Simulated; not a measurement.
# S2O8H4, r2SCAN: a self-consistent calculation at fixed positions

Program: an electronic-structure code (development build), plane waves with its own PAW datasets. The cell comes from a database entry, at a slightly scaled volume.

## Input

Lengths are in Å, energies in eV and positions fractional. Keys for the starting density, mixing and convergence are left out.

```yaml
crystal:
  lattice:
    - [0.0, 4.714953, 0.0]
    - [4.107009, -2.357477, 0.0]
    - [-0.971355, 2.357477, -8.00536]
  atoms:
    - { symbol: S, position: [0.0745, 0.75, 0.75] }
    - { symbol: S, position: [0.9255, 0.25, 0.25] }
    - { symbol: O, position: [0.75852, 0.50352, 0.82208] }
    - { symbol: O, position: [0.07708, 0.99648, 0.67792] }
    - { symbol: O, position: [0.24148, 0.49648, 0.17792] }
    - { symbol: O, position: [0.92292, 0.00352, 0.32208] }
    - { symbol: O, position: [0.2825, 0.9076, 0.8892] }
    - { symbol: O, position: [0.2641, 0.5924, 0.6108] }
    - { symbol: O, position: [0.7175, 0.0924, 0.1108] }
    - { symbol: O, position: [0.7359, 0.4076, 0.3892] }
    - { symbol: H, position: [0.478419, 0.114689, 0.863773] }
    - { symbol: H, position: [0.227503, 0.385311, 0.636227] }
    - { symbol: H, position: [0.521581, 0.885311, 0.136227] }
    - { symbol: H, position: [0.772497, 0.614689, 0.363773] }
kpoints:
  mp_grid: { grid: [5, 5, 3], shift: [0.5, 0.0, 0.5] }
magnetization:
  spin_polarized: false
scf:
  occupations: { method: fermi_dirac, width: 0.1367 }
  lower_state_search: "off"
hamiltonian:
  pseudopotentials: { kind: paw }
  xc: r2scan
basis:
  ecutwfc: 500
```

## Result

- Free energy: -6419.9445 eV per cell, -458.5675 eV per atom (its zero depends on the PAW datasets)
- Energy extrapolated to zero smearing: -6419.9445 eV per cell
- Valence electrons: 64
- k-points at the start of the run: 38
- Spin: not polarised

Electrons near each atom are the smooth valence density's integral over a sphere (radii in Å: S 1.32, O 0.95, H 0.66). The spheres may overlap, only waves up to 11 Å⁻¹ are summed, and the values aren't ionic charges.

| Atom | Electrons |
|---|---|
| S 1 | 10.00 |
| S 2 | 10.00 |
| O 3 | 6.00 |
| O 4 | 6.00 |
| O 5 | 6.00 |
| O 6 | 6.00 |
| O 7 | 6.06 |
| O 8 | 6.06 |
| O 9 | 6.06 |
| O 10 | 6.06 |
| H 11 | 1.01 |
| H 12 | 1.01 |
| H 13 | 1.01 |
| H 14 | 1.01 |

Long-wave Fourier components of the smooth valence density, as its integral over the cell times exp(-iG·r), in electrons:

| h k l | d, Å | Re | Im |
|---|---|---|---|
| 1 -1 1 | 4.014 | 11.5 | 0.00 |
| 1 0 0 | 4.014 | 11.5 | 0.00 |
| 0 0 2 | 4.003 | -15.8 | 0.00 |
| 1 0 1 | 3.899 | 6.27 | 0.00 |
| 1 -1 0 | 3.899 | -6.27 | 0.00 |
| 0 1 -1 | 3.824 | 17.8 | 0.00 |
| 0 1 1 | 3.468 | -6.73 | 0.00 |
| 1 -1 2 | 3.341 | 15.6 | 0.00 |
| 1 0 -1 | 3.341 | -15.6 | 0.00 |
| 1 0 2 | 3.152 | -21.5 | 0.00 |
| 1 -1 -1 | 3.152 | -21.5 | 0.00 |
| 1 0 -2 | 2.597 | 2.14 | 0.00 |
| 1 -1 3 | 2.597 | 2.14 | 0.00 |
| 1 0 3 | 2.449 | 20.6 | 0.00 |

This state isn't known to be the ground state.
